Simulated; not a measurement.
# AgFeO2, r2SCAN +U: a self-consistent calculation at fixed positions

Program: an electronic-structure code (development build), plane waves with its own PAW datasets. The cell is a crystal's, with a point defect. It was generated, and needn't be a real material.

## Input

Lengths are in Å, energies in eV and positions fractional. Keys for the starting density, mixing and convergence are left out.

```yaml
crystal:
  lattice:
    - [3.096329, 0.028721, 0.031537]
    - [-1.523291, 2.666624, 0.022366]
    - [-1.475571, 0.969081, 6.09319]
  atoms:
    - { symbol: Ag, position: [0.987726, 0.003955, 0.9943] }
    - { symbol: Fe, position: [0.097668, 0.854983, 0.349721] }
    - { symbol: O, position: [0.885301, 0.087576, 0.662816] }
    - { symbol: O, position: [0.488782, 0.528177, 0.492146] }
kpoints:
  mp_grid: { grid: [7, 7, 3], shift: [0.0, 0.0, 0.0] }
magnetization:
  spin_polarized: true
scf:
  occupations: { method: gaussian, width: 0.095 }
hamiltonian:
  pseudopotentials: { kind: paw }
  xc: r2scan
  hubbard:
    projectors: all-electron-ortho-atomic
    sites: [{ species: Fe, l: d, u_eff: 5.23 }]
basis:
  ecutwfc: 500
```

## Result

- Free energy: -13217.5356 eV per cell, -3304.3839 eV per atom (its zero depends on the PAW datasets)
- Energy extrapolated to zero smearing: -13217.5320 eV per cell
- Valence electrons: 47
- k-points at the start of the run: 74
- Spin: collinear
- Total spin moment of the cell: about -2.1 μB

Electrons near each atom are the smooth valence density's integral over a sphere (radii in Å: Ag 1.40, Fe 1.40, O 0.95). The spheres may overlap, only waves up to 11 Å⁻¹ are summed, and the values aren't ionic charges. The spin moments are the program's own, from other spheres that don't overlap.

| Atom | Electrons | Spin moment, μB |
|---|---|---|
| Ag 1 | 18.32 | 0.00 |
| Fe 2 | 15.96 | -3.18 |
| O 3 | 5.38 | 1.11 |
| O 4 | 5.66 | 0.39 |

Eigenvalues of the Hubbard occupation matrices (spin up; spin down):

- Fe 2 3d: 0.04 0.06 0.11 0.13 0.96; 0.98 0.98 0.98 1.00 1.00

Long-wave Fourier components of the smooth valence density, as the integral over the cell of the density times exp(-iG·r), in electrons:

| h k l | d, Å | Re | Im |
|---|---|---|---|
| 0 0 1 | 6.093 | 0.03 | -6.59 |
| 0 0 2 | 3.047 | 11.6 | 8.10 |
| 1 0 0 | 2.685 | 19.1 | -2.90 |
| 0 1 0 | 2.641 | 17.2 | 6.66 |
| 1 -1 -1 | 2.631 | 18.2 | 3.58 |
| 0 1 1 | 2.592 | 18.1 | -6.38 |
| 1 0 -1 | 2.569 | 15.7 | 7.06 |
| 1 -1 0 | 2.556 | 16.4 | -4.61 |
| 1 0 1 | 2.359 | 1.18 | -0.55 |
| 1 -1 -2 | 2.296 | 0.82 | 2.80 |
| 0 1 -1 | 2.283 | 0.82 | -2.60 |
| 0 1 2 | 2.192 | -5.40 | 1.92 |
| 1 -1 1 | 2.154 | -4.63 | 4.37 |
| 1 0 -2 | 2.140 | -4.34 | -3.90 |

This state isn't known to be the ground state.
